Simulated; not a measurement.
# ZrRb2Cl6, r2SCAN: a self-consistent calculation at fixed positions

Program: an electronic-structure code (development build), plane waves with its own PAW datasets. The cell matches entry 1010195 of the Crystallography Open Database, at 1.044 times its volume per atom.

## Input

Lengths are in Å, energies in eV and positions fractional. Keys for the starting density, mixing and convergence are left out.

```yaml
crystal:
  lattice:
    - [0.0, 5.16214, 5.16214]
    - [5.16214, 0.0, 5.16214]
    - [5.16214, 5.16214, 0.0]
  atoms:
    - { symbol: Zr, position: [0.0, 0.0, 0.0] }
    - { symbol: Rb, position: [0.25, 0.25, 0.25] }
    - { symbol: Rb, position: [0.75, 0.75, 0.75] }
    - { symbol: Cl, position: [0.76, 0.24, 0.24] }
    - { symbol: Cl, position: [0.24, 0.76, 0.24] }
    - { symbol: Cl, position: [0.24, 0.76, 0.76] }
    - { symbol: Cl, position: [0.76, 0.24, 0.76] }
    - { symbol: Cl, position: [0.24, 0.24, 0.76] }
    - { symbol: Cl, position: [0.76, 0.76, 0.24] }
kpoints:
  mp_grid: { grid: [3, 3, 3], shift: [0.0, 0.0, 0.0] }
magnetization:
  spin_polarized: false
scf:
  occupations: { method: fermi_dirac }
  lower_state_search: "off"
hamiltonian:
  pseudopotentials: { kind: paw }
  xc: r2scan
basis:
  ecutwfc: 500
```

## Result

- Free energy: -17272.6627 eV per cell, -1919.1847 eV per atom (its zero depends on the PAW datasets)
- Energy extrapolated to zero smearing: -17272.6627 eV per cell
- Valence electrons: 72
- k-points at the start of the run: 4
- Spin: not polarised

Electrons near each atom are the smooth valence density's integral over a sphere (radii in Å: Zr 1.40, Rb 1.40, Cl 1.28). The spheres may overlap, only waves up to 11 Å⁻¹ are summed, and the values aren't ionic charges.

| Atom | Electrons |
|---|---|
| Zr 1 | 9.91 |
| Rb 2 | 7.43 |
| Rb 3 | 7.43 |
| Cl 4 | 6.25 |
| Cl 5 | 6.25 |
| Cl 6 | 6.25 |
| Cl 7 | 6.25 |
| Cl 8 | 6.25 |
| Cl 9 | 6.25 |

Long-wave Fourier components of the smooth valence density, as its integral over the cell times exp(-iG·r), in electrons:

| h k l | d, Å | Re | Im |
|---|---|---|---|
| 0 0 1 | 5.961 | 11.7 | 0.00 |
| 0 1 0 | 5.961 | 11.7 | 0.00 |
| 1 0 0 | 5.961 | 11.7 | 0.00 |
| 1 1 1 | 5.961 | 11.7 | 0.00 |
| 0 1 1 | 5.162 | 7.09 | 0.00 |
| 1 0 1 | 5.162 | 7.09 | 0.00 |
| 1 1 0 | 5.162 | 7.09 | 0.00 |
| 0 1 -1 | 3.650 | 8.50 | 0.00 |
| 1 0 -1 | 3.650 | 8.50 | 0.00 |
| 1 1 2 | 3.650 | 8.50 | 0.00 |
| 1 2 1 | 3.650 | 8.50 | 0.00 |
| 1 -1 0 | 3.650 | 8.50 | 0.00 |
| 2 1 1 | 3.650 | 8.50 | 0.00 |
| 0 1 2 | 3.113 | 5.50 | 0.00 |

This state isn't known to be the ground state.
